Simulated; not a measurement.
# K2SiF6, r2SCAN: a self-consistent calculation at fixed positions

Program: an electronic-structure code (development build), plane waves with its own PAW datasets. The cell is a known structure type with other elements put in, at an estimated volume. It was generated, and needn't be a real material.

## Input

Lengths are in Å, energies in eV and positions fractional. Keys for the starting density, mixing and convergence are left out.

```yaml
crystal:
  lattice:
    - [2.784682, 4.823208, 0.0]
    - [-2.784682, 4.823208, 0.0]
    - [0.0, 0.0, 4.608103]
  atoms:
    - { symbol: K, position: [0.3333, 0.3334, 0.7] }
    - { symbol: K, position: [0.6667, 0.6666, 0.3] }
    - { symbol: Si, position: [0.0, 0.0, 0.0] }
    - { symbol: F, position: [0.148, 0.704, 0.22] }
    - { symbol: F, position: [0.148, 0.148, 0.22] }
    - { symbol: F, position: [0.704, 0.148, 0.22] }
    - { symbol: F, position: [0.852, 0.296, 0.78] }
    - { symbol: F, position: [0.296, 0.852, 0.78] }
    - { symbol: F, position: [0.852, 0.852, 0.78] }
kpoints:
  mp_grid: { grid: [4, 4, 4], shift: [0.0, 0.0, 0.5] }
magnetization:
  spin_polarized: false
scf:
  occupations: { method: fermi_dirac, width: 0.0175 }
  lower_state_search: "off"
hamiltonian:
  pseudopotentials: { kind: paw }
  xc: r2scan
basis:
  ecutwfc: 500
```

## Result

- Free energy: -8595.6589 eV per cell, -955.0732 eV per atom (its zero depends on the PAW datasets)
- Energy extrapolated to zero smearing: -8595.6589 eV per cell
- Valence electrons: 64
- k-points at the start of the run: 20
- Spin: not polarised

Electrons near each atom are the smooth valence density's integral over a sphere (radii in Å: K 1.40, Si 1.40, F 0.96). The spheres may overlap, only waves up to 11 Å⁻¹ are summed, and the values aren't ionic charges.

| Atom | Electrons |
|---|---|
| K 1 | 7.82 |
| K 2 | 7.82 |
| Si 3 | 6.59 |
| F 4 | 6.80 |
| F 5 | 6.80 |
| F 6 | 6.80 |
| F 7 | 6.80 |
| F 8 | 6.80 |
| F 9 | 6.80 |

Long-wave Fourier components of the smooth valence density, as the integral over the cell of the density times exp(-iG·r), in electrons:

| h k l | d, Å | Re | Im |
|---|---|---|---|
| 0 1 0 | 4.823 | 6.97 | 0.00 |
| 1 0 0 | 4.823 | 6.98 | 0.00 |
| 1 1 0 | 4.823 | 6.98 | 0.00 |
| 0 0 1 | 4.608 | 4.98 | 0.00 |
| 0 1 1 | 3.332 | 6.44 | 0.00 |
| 0 1 -1 | 3.332 | 2.95 | 0.00 |
| 1 0 1 | 3.332 | 6.44 | 0.00 |
| 1 0 -1 | 3.332 | 2.94 | 0.00 |
| 1 1 1 | 3.332 | 2.94 | 0.00 |
| 1 1 -1 | 3.332 | 6.44 | 0.00 |
| 1 2 0 | 2.785 | 0.72 | 0.00 |
| 1 -1 0 | 2.785 | 0.72 | 0.00 |
| 2 1 0 | 2.785 | 0.72 | 0.00 |
| 0 2 0 | 2.412 | -17.1 | 0.00 |

This state isn't known to be the ground state.
